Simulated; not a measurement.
# Bi2P2O8, PBE: a self-consistent calculation at fixed positions

Program: an electronic-structure code (development build), plane waves with its own PAW datasets. The cell is disordered. It was generated, and needn't be a real material.

## Input

Lengths are in Å, energies in eV and positions fractional. Keys for the starting density, mixing and convergence are left out.

```yaml
crystal:
  lattice:
    - [5.522337, 0.073609, 0.008487]
    - [-0.667365, 6.218697, -0.965139]
    - [-0.620904, -0.155604, 5.232731]
  atoms:
    - { symbol: Bi, position: [0.145155, 0.326487, 0.443121] }
    - { symbol: Bi, position: [0.660515, 0.172662, 0.663636] }
    - { symbol: P, position: [0.663791, 0.42848, 0.190817] }
    - { symbol: P, position: [0.548537, 0.694504, 0.597074] }
    - { symbol: O, position: [0.313794, 0.956387, 0.2912] }
    - { symbol: O, position: [0.551154, 0.753744, 0.056204] }
    - { symbol: O, position: [0.886842, 0.828923, 0.932201] }
    - { symbol: O, position: [0.237506, 0.635127, 0.188632] }
    - { symbol: O, position: [0.347784, 0.982131, 0.916355] }
    - { symbol: O, position: [0.179307, 0.674005, 0.810696] }
    - { symbol: O, position: [0.113152, 0.217798, 0.92538] }
    - { symbol: O, position: [0.047109, 0.940607, 0.626719] }
kpoints:
  mp_grid: { grid: [4, 3, 4], shift: [0.5, 0.0, 0.0] }
magnetization:
  spin_polarized: false
scf:
  occupations: { method: fermi_dirac }
  lower_state_search: "off"
hamiltonian:
  pseudopotentials: { kind: paw }
  xc: pbe
basis:
  ecutwfc: 420
```

## Result

- Free energy: -30810.4775 eV per cell, -2567.5398 eV per atom (its zero depends on the PAW datasets)
- Energy extrapolated to zero smearing: -30810.2936 eV per cell
- Valence electrons: 88
- k-points at the start of the run: 24
- Spin: not polarised

Electrons near each atom are the smooth valence density's integral over a sphere (radii in Å: Bi 1.40, P 1.39, O 0.95). The spheres may overlap, only waves up to 11 Å⁻¹ are summed, and the values aren't ionic charges.

| Atom | Electrons |
|---|---|
| Bi 1 | 12.55 |
| Bi 2 | 12.56 |
| P 3 | 3.95 |
| P 4 | 3.86 |
| O 5 | 5.24 |
| O 6 | 5.24 |
| O 7 | 5.20 |
| O 8 | 5.24 |
| O 9 | 5.20 |
| O 10 | 5.22 |
| O 11 | 5.30 |
| O 12 | 5.22 |

Long-wave Fourier components of the smooth valence density, as its integral over the cell times exp(-iG·r), in electrons:

| h k l | d, Å | Re | Im |
|---|---|---|---|
| 0 1 0 | 6.197 | 9.07 | -1.82 |
| 1 0 0 | 5.449 | 1.71 | -14.9 |
| 0 0 1 | 5.149 | 0.03 | 8.63 |
| 0 1 -1 | 4.368 | -0.54 | 5.85 |
| 1 -1 0 | 4.347 | -5.41 | 6.54 |
| 1 0 -1 | 4.023 | 6.09 | -3.64 |
| 1 1 0 | 3.878 | 0.65 | -2.55 |
| 0 1 1 | 3.650 | 5.67 | 25.7 |
| 1 0 1 | 3.514 | -11.9 | 3.38 |
| 1 1 -1 | 3.465 | 10.9 | -11.5 |
| 1 -1 1 | 3.354 | 5.15 | -5.03 |
| 1 -1 -1 | 3.290 | -2.86 | -0.50 |
| 0 2 0 | 3.099 | -12.0 | 0.77 |
| 0 2 -1 | 2.896 | -10.2 | 1.76 |

This state isn't known to be the ground state.
